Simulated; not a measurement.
# Sr2MnO2Br2, r2SCAN: a self-consistent calculation at fixed positions

Program: an electronic-structure code (development build), plane waves with its own PAW datasets. The cell is a known structure type with other elements put in, at an estimated volume. It was generated, and needn't be a real material.

## Input

Lengths are in Å, energies in eV and positions fractional. Keys for the starting density, mixing and convergence are left out.

```yaml
crystal:
  lattice:
    - [0.0, 4.03815479, 0.0]
    - [4.03815479, 0.0, 0.0]
    - [2.01907689, 2.01907689, -8.66923211]
  atoms:
    - { symbol: Sr, position: [0.395, 0.395, 0.21] }
    - { symbol: Sr, position: [0.605, 0.605, 0.79] }
    - { symbol: Mn, position: [0.0, 0.0, 0.0], spin: 4.5 }
    - { symbol: O, position: [0.5, 0.0, 0.0] }
    - { symbol: O, position: [0.0, 0.5, 0.0] }
    - { symbol: Br, position: [0.147, 0.147, 0.706] }
    - { symbol: Br, position: [0.853, 0.853, 0.294] }
kpoints:
  mp_grid: { grid: [5, 5, 2], shift: [0.5, 0.5, 0.0] }
magnetization:
  spin_polarized: true
  magnetic_field: -17.78
scf:
  occupations: { method: methfessel_paxton, width: 0.2105 }
hamiltonian:
  pseudopotentials: { kind: paw }
  xc: r2scan
basis:
  ecutwfc: 500
```

## Result

- Free energy: -17747.3335 eV per cell, -2535.3334 eV per atom (its zero depends on the PAW datasets)
- Energy extrapolated to zero smearing: -17747.3343 eV per cell
- Valence electrons: 61
- k-points at the start of the run: 18
- Spin: collinear
- Total spin moment of the cell: about -4.8 μB

Electrons near each atom are the smooth valence density's integral over a sphere (radii in Å: Sr 1.40, Mn 1.40, O 0.95, Br 1.40). The spheres may overlap, only waves up to 11 Å⁻¹ are summed, and the values aren't ionic charges. The spin moments are the program's own, from other spheres that don't overlap.

| Atom | Electrons | Spin moment, μB |
|---|---|---|
| Sr 1 | 8.10 | -0.01 |
| Sr 2 | 8.10 | -0.01 |
| Mn 3 | 14.76 | -3.81 |
| O 4 | 5.72 | -0.10 |
| O 5 | 5.72 | -0.10 |
| Br 6 | 6.30 | -0.03 |
| Br 7 | 6.30 | -0.03 |

Long-wave Fourier components of the smooth valence density, as its integral over the cell times exp(-iG·r), in electrons:

| h k l | d, Å | Re | Im |
|---|---|---|---|
| 0 0 1 | 8.669 | 27.0 | 0.00 |
| 0 0 2 | 4.335 | 3.79 | 0.00 |
| 0 1 0 | 3.933 | 7.31 | 0.00 |
| 1 0 0 | 3.933 | 7.31 | 0.00 |
| 0 1 1 | 3.933 | 7.31 | 0.00 |
| 1 0 1 | 3.933 | 7.31 | 0.00 |
| 0 1 2 | 3.310 | 8.56 | 0.00 |
| 0 1 -1 | 3.310 | 8.56 | 0.00 |
| 1 0 2 | 3.310 | 8.56 | 0.00 |
| 1 0 -1 | 3.310 | 8.56 | 0.00 |
| 0 0 3 | 2.890 | 16.9 | 0.00 |
| 1 -1 0 | 2.855 | 15.1 | 0.00 |
| 1 1 1 | 2.855 | 15.1 | 0.00 |
| 1 1 0 | 2.712 | 1.95 | 0.00 |

This state isn't known to be the ground state.
